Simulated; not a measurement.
# BaPtGe3Se6, r2SCAN: a self-consistent calculation at fixed positions

Program: an electronic-structure code (development build), plane waves with its own PAW datasets. The cell is a stack of two films. It was generated, and needn't be a real material.

## Input

Lengths are in Å, energies in eV and positions fractional. Keys for the starting density, mixing and convergence are left out.

```yaml
crystal:
  lattice:
    - [4.553519, -0.018317, -0.009741]
    - [1.186656, -5.253775, 0.066594]
    - [-0.026962, -0.161613, 12.449722]
  atoms:
    - { symbol: Ba, position: [0.235077, 0.228494, 0.252815] }
    - { symbol: Pt, position: [0.457555, 0.683348, 0.120095] }
    - { symbol: Ge, position: [0.723967, 0.254636, 0.022911] }
    - { symbol: Ge, position: [0.939585, 0.844697, 0.158973] }
    - { symbol: Ge, position: [0.506147, 0.640179, 0.325751] }
    - { symbol: Se, position: [0.864836, 0.596479, 0.543461] }
    - { symbol: Se, position: [0.288564, 0.580188, 0.822525] }
    - { symbol: Se, position: [0.496674, 0.261337, 0.621647] }
    - { symbol: Se, position: [0.011479, 0.263016, 0.883985] }
    - { symbol: Se, position: [0.55385, 0.90273, 0.486557] }
    - { symbol: Se, position: [0.976727, 0.925727, 0.777979] }
kpoints:
  mp_grid: { grid: [4, 4, 2], shift: [0.5, 0.0, 0.5] }
magnetization:
  spin_polarized: false
scf:
  occupations: { method: gaussian, width: 0.0114 }
  lower_state_search: "off"
hamiltonian:
  pseudopotentials: { kind: paw }
  xc: r2scan
basis:
  ecutwfc: 500
```

## Result

- Free energy: -64275.1196 eV per cell, -5843.1927 eV per atom (its zero depends on the PAW datasets)
- Energy extrapolated to zero smearing: -64275.1195 eV per cell
- Valence electrons: 166
- k-points at the start of the run: 16
- Spin: not polarised

Electrons near each atom are the smooth valence density's integral over a sphere (radii in Å: Ba 1.40, Pt 1.40, Ge 1.40, Se 1.40). The spheres may overlap, only waves up to 11 Å⁻¹ are summed, and the values aren't ionic charges.

| Atom | Electrons |
|---|---|
| Ba 1 | 7.43 |
| Pt 2 | 17.07 |
| Ge 3 | 12.95 |
| Ge 4 | 13.02 |
| Ge 5 | 12.83 |
| Se 6 | 15.23 |
| Se 7 | 15.17 |
| Se 8 | 14.79 |
| Se 9 | 15.32 |
| Se 10 | 15.43 |
| Se 11 | 15.21 |

Long-wave Fourier components of the smooth valence density, as its integral over the cell times exp(-iG·r), in electrons:

| h k l | d, Å | Re | Im |
|---|---|---|---|
| 0 0 1 | 12.446 | 6.59 | 6.67 |
| 0 0 2 | 6.223 | -0.53 | -9.39 |
| 0 1 0 | 5.248 | -8.48 | 15.7 |
| 0 1 1 | 4.881 | 21.7 | -11.8 |
| 0 1 -1 | 4.791 | -23.9 | -12.4 |
| 1 0 0 | 4.437 | -9.79 | 8.76 |
| 1 0 -1 | 4.193 | 17.4 | -31.4 |
| 1 0 1 | 4.167 | 28.4 | 14.0 |
| 0 0 3 | 4.149 | -37.3 | 2.80 |
| 0 1 2 | 4.064 | 3.79 | -15.0 |
| 0 1 -2 | 3.961 | -8.69 | -7.54 |
| 1 1 0 | 3.840 | 16.7 | 2.36 |
| 1 1 1 | 3.680 | 20.1 | 1.06 |
| 1 1 -1 | 3.658 | 62.0 | -6.56 |

This state isn't known to be the ground state.
